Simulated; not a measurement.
# O24K8, a composed functional: a self-consistent calculation at fixed positions

Program: an electronic-structure code (development build), plane waves with its own PAW datasets. The cell is a slab in vacuum. It was generated, and needn't be a real material.

## Input

Lengths are in Å, energies in eV and positions fractional. Keys for the starting density, mixing and convergence are left out.

```yaml
crystal:
  lattice:
    - [6.96555, 0.0, 0.0]
    - [-1.749495, 6.727685, 0.0]
    - [0.0, 0.0, 26.97513649]
  atoms:
    - { symbol: O, position: [0.715731, 0.905489, 0.49198282] }
    - { symbol: O, position: [0.310309, 0.304568, 0.68350475] }
    - { symbol: O, position: [0.16639, 0.450782, 0.47255129] }
    - { symbol: O, position: [0.748886, 0.854622, 0.67445795] }
    - { symbol: O, position: [0.793657, 0.661187, 0.37442277] }
    - { symbol: O, position: [0.378872, 0.090853, 0.57329693] }
    - { symbol: O, position: [0.328466, 0.099144, 0.39155356] }
    - { symbol: O, position: [0.940485, 0.539306, 0.58823565] }
    - { symbol: O, position: [0.078169, 0.516254, 0.4430055] }
    - { symbol: O, position: [0.671573, 0.920686, 0.64548775] }
    - { symbol: O, position: [0.654758, 0.517051, 0.37964653] }
    - { symbol: O, position: [0.248778, 0.942695, 0.57522655] }
    - { symbol: O, position: [0.420086, 0.052459, 0.41645358] }
    - { symbol: O, position: [0.01589, 0.457041, 0.61308013] }
    - { symbol: O, position: [0.845353, 0.038234, 0.48936732] }
    - { symbol: O, position: [0.441543, 0.472643, 0.68489502] }
    - { symbol: O, position: [0.71746, 0.768784, 0.34810511] }
    - { symbol: O, position: [0.305715, 0.16788, 0.54578784] }
    - { symbol: O, position: [0.311613, 0.570839, 0.47500015] }
    - { symbol: O, position: [0.90807, 0.976739, 0.67646406] }
    - { symbol: O, position: [0.16847, 0.381905, 0.31510499] }
    - { symbol: O, position: [0.772775, 0.817515, 0.5176613] }
    - { symbol: O, position: [0.195653, 0.97969, 0.38487674] }
    - { symbol: O, position: [0.781413, 0.404534, 0.58715693] }
    - { symbol: K, position: [0.638888, 0.378762, 0.48185247] }
    - { symbol: K, position: [0.26193, 0.812201, 0.68041911] }
    - { symbol: K, position: [0.841353, 0.166701, 0.38652058] }
    - { symbol: K, position: [0.445832, 0.583996, 0.58013153] }
    - { symbol: K, position: [0.132499, 0.87654, 0.48243128] }
    - { symbol: K, position: [0.75239, 0.312146, 0.67706299] }
    - { symbol: K, position: [0.345354, 0.65861, 0.38178144] }
    - { symbol: K, position: [0.94429, 0.083506, 0.57814153] }
kpoints:
  mp_grid: { grid: [3, 3, 1], shift: [0.5, 0.0, 0.0] }
magnetization:
  spin_polarized: false
scf:
  occupations: { method: fermi_dirac, width: 0.1096 }
  lower_state_search: "off"
hamiltonian:
  pseudopotentials: { kind: paw }
  xc:
    exchange: { pbe: { weight: 1.0, kappa: 1.002, mu: 0.1514 } }
    correlation: { pbe: { weight: 1.0, beta: 0.0844 } }
efield:
  axis: 3
  dipole_correction: true
basis:
  ecutwfc: 420
```

## Result

- Free energy: -25557.2240 eV per cell, -798.6633 eV per atom (its zero depends on the PAW datasets)
- Energy extrapolated to zero smearing: -25556.5509 eV per cell
- Valence electrons: 216
- k-points at the start of the run: 5
- Spin: not polarised

Electrons near each atom are the smooth valence density's integral over a sphere (radii in Å: O 0.95, K 1.40). The spheres may overlap, only waves up to 11 Å⁻¹ are summed, and the values aren't ionic charges.

| Atom | Electrons |
|---|---|
| O 1 | 7.52 |
| O 2 | 5.81 |
| O 3 | 7.03 |
| O 4 | 6.97 |
| O 5 | 6.49 |
| O 6 | 7.06 |
| O 7 | 7.74 |
| O 8 | 6.92 |
| O 9 | 6.33 |
| O 10 | 6.52 |
| O 11 | 6.12 |
| O 12 | 6.29 |
| O 13 | 6.85 |
| O 14 | 6.60 |
| O 15 | 6.56 |
| O 16 | 5.85 |
| O 17 | 6.01 |
| O 18 | 6.56 |
| O 19 | 6.43 |
| O 20 | 6.15 |
| O 21 | 5.24 |
| O 22 | 6.77 |
| O 23 | 6.59 |
| O 24 | 6.08 |
| K 25 | 7.83 |
| K 26 | 7.80 |
| K 27 | 7.81 |
| K 28 | 7.83 |
| K 29 | 7.93 |
| K 30 | 7.89 |
| K 31 | 7.93 |
| K 32 | 7.96 |

Long-wave Fourier components of the smooth valence density, as the integral over the cell of the density times exp(-iG·r), in electrons:

| h k l | d, Å | Re | Im |
|---|---|---|---|
| 0 0 1 | 26.975 | -163 | 20.7 |
| 0 0 2 | 13.488 | 51.2 | -14.0 |
| 0 0 3 | 8.992 | 30.0 | -11.4 |
| 0 0 4 | 6.744 | -36.7 | 21.7 |
| 1 0 0 | 6.741 | 3.18 | -0.65 |
| 0 1 0 | 6.728 | 2.73 | 2.98 |
| 1 0 1 | 6.540 | -10.7 | 1.40 |
| 1 0 -1 | 6.540 | 2.18 | 1.52 |
| 0 1 1 | 6.528 | 0.60 | 2.66 |
| 0 1 -1 | 6.528 | -9.10 | -8.26 |
| 1 0 2 | 6.030 | 13.8 | -8.54 |
| 1 0 -2 | 6.030 | -2.08 | 0.00 |
| 0 1 2 | 6.020 | -1.31 | -3.50 |
| 0 1 -2 | 6.020 | 14.1 | 6.38 |

This state isn't known to be the ground state.
